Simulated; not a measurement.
# CuClH, a composed functional: a self-consistent calculation at fixed positions

Program: an electronic-structure code (development build), plane waves with its own PAW datasets. The system is an isolated atom, molecule or cluster in a periodic box.

## Input

Lengths are in Å, energies in eV and positions fractional. Keys for the starting density, mixing and convergence are left out.

```yaml
crystal:
  lattice:
    - [16.429874, 0.0, 0.0]
    - [0.0, 16.429874, 0.0]
    - [0.0, 0.0, 16.429874]
  atoms:
    - { symbol: Cu, position: [0.5, 0.5, 0.5], spin: 1 }
    - { symbol: Cl, position: [0.5, 0.5, 0.644427259] }
    - { symbol: H, position: [0.5, 0.5, 0.40349249] }
kpoints:
  mp_grid: { grid: [1, 1, 1], shift: [0.0, 0.0, 0.0] }
magnetization:
  spin_polarized: true
scf:
  occupations: { method: fermi_dirac }
hamiltonian:
  pseudopotentials: { kind: paw }
  xc: { exchange: { pbe: 0.46, slater: 0.54 }, correlation: lda }
basis:
  ecutwfc: 420
```

## Result

- Free energy: -7684.8147 eV per cell, -2561.6049 eV per atom (its zero depends on the PAW datasets)
- Energy extrapolated to zero smearing: -7684.7201 eV per cell
- Valence electrons: 27
- k-points at the start of the run: 1
- Spin: collinear
- Total spin moment of the cell: about 0.9 μB

Electrons near each atom are the smooth valence density's integral over a sphere (radii in Å: Cu 1.40, Cl 1.28, H 0.66). The spheres may overlap, only waves up to 11 Å⁻¹ are summed, and the values aren't ionic charges. The spin moments are the program's own, from other spheres that don't overlap.

| Atom | Electrons | Spin moment, μB |
|---|---|---|
| Cu 1 | 18.13 | 0.29 |
| Cl 2 | 6.05 | 0.18 |
| H 3 | 0.60 | 0.07 |

Long-wave Fourier components of the smooth valence density, as its integral over the cell times exp(-iG·r), in electrons:

| h k l | d, Å | Re | Im |
|---|---|---|---|
| 0 0 1 | 16.430 | -23.7 | 4.93 |
| 0 1 0 | 16.430 | -26.6 | 0.00 |
| 1 0 0 | 16.430 | -26.6 | 0.00 |
| 0 1 1 | 11.618 | 23.4 | -4.80 |
| 0 1 -1 | 11.618 | 23.4 | 4.80 |
| 1 0 1 | 11.618 | 23.4 | -4.80 |
| 1 0 -1 | 11.618 | 23.4 | 4.80 |
| 1 1 0 | 11.618 | 26.2 | 0.00 |
| 1 -1 0 | 11.618 | 26.2 | 0.00 |
| 1 1 1 | 9.486 | -23.1 | 4.67 |
| 1 1 -1 | 9.486 | -23.1 | -4.67 |
| 1 -1 1 | 9.486 | -23.1 | 4.67 |
| 1 -1 -1 | 9.486 | -23.1 | -4.67 |
| 0 0 2 | 8.215 | 16.7 | -5.37 |

This state isn't known to be the ground state.
